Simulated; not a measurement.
# KF3Cu, PBE0: a self-consistent calculation at fixed positions

Program: an electronic-structure code (development build), plane waves with its own PAW datasets. The cell is a known structure type with other elements put in, at an estimated volume. It was generated, and needn't be a real material.

## Input

Lengths are in Å, energies in eV and positions fractional. Keys for the starting density, mixing and convergence are left out.

```yaml
crystal:
  lattice:
    - [4.095441, 0.0, 0.0]
    - [0.0, 4.095441, 0.0]
    - [0.0, 0.0, 4.095441]
  atoms:
    - { symbol: K, position: [0.0, 0.0, 0.0] }
    - { symbol: F, position: [0.0, 0.5, 0.5] }
    - { symbol: F, position: [0.5, 0.0, 0.5] }
    - { symbol: F, position: [0.5, 0.5, 0.0] }
    - { symbol: Cu, position: [0.5, 0.5, 0.5], spin: 1.0 }
kpoints:
  mp_grid: { grid: [5, 5, 5], shift: [0, 0, 0] }
magnetization:
  spin_polarized: true
scf:
  occupations: { method: fermi_dirac }
hamiltonian:
  pseudopotentials: { kind: paw }
  xc: pbe0
basis:
  ecutwfc: 420
```

## Result

- Free energy: -10590.5117 eV per cell, -2118.1023 eV per atom (its zero depends on the PAW datasets)
- Energy extrapolated to zero smearing: -10590.5117 eV per cell
- Valence electrons: 49
- k-points at the start of the run: 10
- Spin: collinear
- Total spin moment of the cell: about 1.0 μB

Electrons near each atom are the smooth valence density's integral over a sphere (radii in Å: K 1.40, F 0.96, Cu 1.40). The spheres may overlap, only waves up to 11 Å⁻¹ are summed, and the values aren't ionic charges. The spin moments are the program's own, from other spheres that don't overlap.

| Atom | Electrons | Spin moment, μB |
|---|---|---|
| K 1 | 7.80 | 0.00 |
| F 2 | 6.75 | 0.02 |
| F 3 | 6.74 | 0.07 |
| F 4 | 6.75 | 0.02 |
| Cu 5 | 18.44 | 0.88 |

Long-wave Fourier components of the smooth valence density, as the integral over the cell of the density times exp(-iG·r), in electrons:

| h k l | d, Å | Re | Im |
|---|---|---|---|
| 0 0 1 | 4.095 | -15.8 | 0.00 |
| 0 1 0 | 4.095 | -15.9 | 0.00 |
| 1 0 0 | 4.095 | -15.8 | 0.00 |
| 0 1 1 | 2.896 | 13.6 | 0.00 |
| 0 1 -1 | 2.896 | 13.6 | 0.00 |
| 1 0 1 | 2.896 | 13.5 | 0.00 |
| 1 0 -1 | 2.896 | 13.5 | 0.00 |
| 1 1 0 | 2.896 | 13.6 | 0.00 |
| 1 -1 0 | 2.896 | 13.6 | 0.00 |
| 1 1 1 | 2.365 | 5.27 | 0.00 |
| 1 1 -1 | 2.365 | 5.27 | 0.00 |
| 1 -1 1 | 2.365 | 5.27 | 0.00 |
| 1 -1 -1 | 2.365 | 5.27 | 0.00 |
| 0 0 2 | 2.048 | 26.9 | 0.00 |

A later search on this cell and these settings reached a state 15 meV per atom lower, so the state above isn't the ground state.
